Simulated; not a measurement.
# Zn4F4H4P4, a composed functional: a self-consistent calculation at fixed positions

Program: an electronic-structure code (development build), plane waves with its own PAW datasets. The cell is a known structure type with other elements put in, then strained and with its atoms displaced. It was generated, and needn't be a real material.

## Input

Lengths are in Å, energies in eV and positions fractional. Keys for the starting density, mixing and convergence are left out.

```yaml
crystal:
  lattice:
    - [10.835803, -0.006882, 0.008854]
    - [-0.002094, 3.295932, 0.000654]
    - [0.004083, 0.000991, 4.992333]
  atoms:
    - { symbol: Zn, position: [0.138987, 0.748059, 0.530525] }
    - { symbol: Zn, position: [0.361966, 0.240734, 0.028086] }
    - { symbol: Zn, position: [0.642927, 0.758855, 0.973318] }
    - { symbol: Zn, position: [0.8681, 0.256335, 0.483183] }
    - { symbol: F, position: [0.449798, 0.770918, 0.781382] }
    - { symbol: F, position: [0.051966, 0.251823, 0.287257] }
    - { symbol: F, position: [0.944053, 0.772547, 0.718473] }
    - { symbol: F, position: [0.547646, 0.258901, 0.197636] }
    - { symbol: H, position: [0.938005, 0.740828, 0.892056] }
    - { symbol: H, position: [0.559679, 0.254247, 0.402438] }
    - { symbol: H, position: [0.439179, 0.744957, 0.599106] }
    - { symbol: H, position: [0.060516, 0.254852, 0.085118] }
    - { symbol: P, position: [0.198215, 0.258353, 0.764345] }
    - { symbol: P, position: [0.292472, 0.741227, 0.277779] }
    - { symbol: P, position: [0.702067, 0.238965, 0.737316] }
    - { symbol: P, position: [0.801059, 0.73833, 0.234679] }
kpoints:
  mp_grid: { grid: [2, 6, 4], shift: [0.5, 0.0, 0.0] }
magnetization:
  spin_polarized: false
scf:
  occupations: { method: fermi_dirac }
  lower_state_search: "off"
hamiltonian:
  pseudopotentials: { kind: paw }
  xc: { exchange: { pbe: 0.85, rpbe: 0.15 }, correlation: lyp }
basis:
  ecutwfc: 420
```

## Result

- Free energy: -19599.0088 eV per cell, -1224.9381 eV per atom (its zero depends on the PAW datasets)
- Energy extrapolated to zero smearing: -19598.9195 eV per cell
- Valence electrons: 100
- k-points at the start of the run: 24
- Spin: not polarised

Electrons near each atom are the smooth valence density's integral over a sphere (radii in Å: Zn 1.40, F 0.96, H 0.66, P 1.39). The spheres may overlap, only waves up to 11 Å⁻¹ are summed, and the values aren't ionic charges.

| Atom | Electrons |
|---|---|
| Zn 1 | 12.13 |
| Zn 2 | 11.84 |
| Zn 3 | 12.04 |
| Zn 4 | 11.92 |
| F 5 | 6.88 |
| F 6 | 6.83 |
| F 7 | 6.93 |
| F 8 | 6.82 |
| H 9 | 1.35 |
| H 10 | 0.86 |
| H 11 | 1.17 |
| H 12 | 0.90 |
| P 13 | 4.96 |
| P 14 | 4.93 |
| P 15 | 4.94 |
| P 16 | 4.87 |

Long-wave Fourier components of the smooth valence density, as its integral over the cell times exp(-iG·r), in electrons:

| h k l | d, Å | Re | Im |
|---|---|---|---|
| 1 0 0 | 10.836 | 0.76 | -0.10 |
| 2 0 0 | 5.418 | 3.38 | 0.40 |
| 0 0 1 | 4.992 | 0.28 | 1.15 |
| 1 0 1 | 4.537 | -29.3 | 1.31 |
| 1 0 -1 | 4.531 | -27.5 | 0.58 |
| 2 0 1 | 3.674 | -3.17 | -0.85 |
| 2 0 -1 | 3.668 | 2.30 | -0.30 |
| 3 0 0 | 3.612 | -0.40 | 0.48 |
| 0 1 0 | 3.296 | 1.37 | -0.10 |
| 1 -1 0 | 3.154 | -0.14 | 0.06 |
| 1 1 0 | 3.152 | -1.38 | -0.08 |
| 3 0 1 | 2.929 | 25.0 | -2.01 |
| 3 0 -1 | 2.924 | 25.7 | -0.42 |
| 2 -1 0 | 2.817 | -13.7 | 2.36 |

This state isn't known to be the ground state.
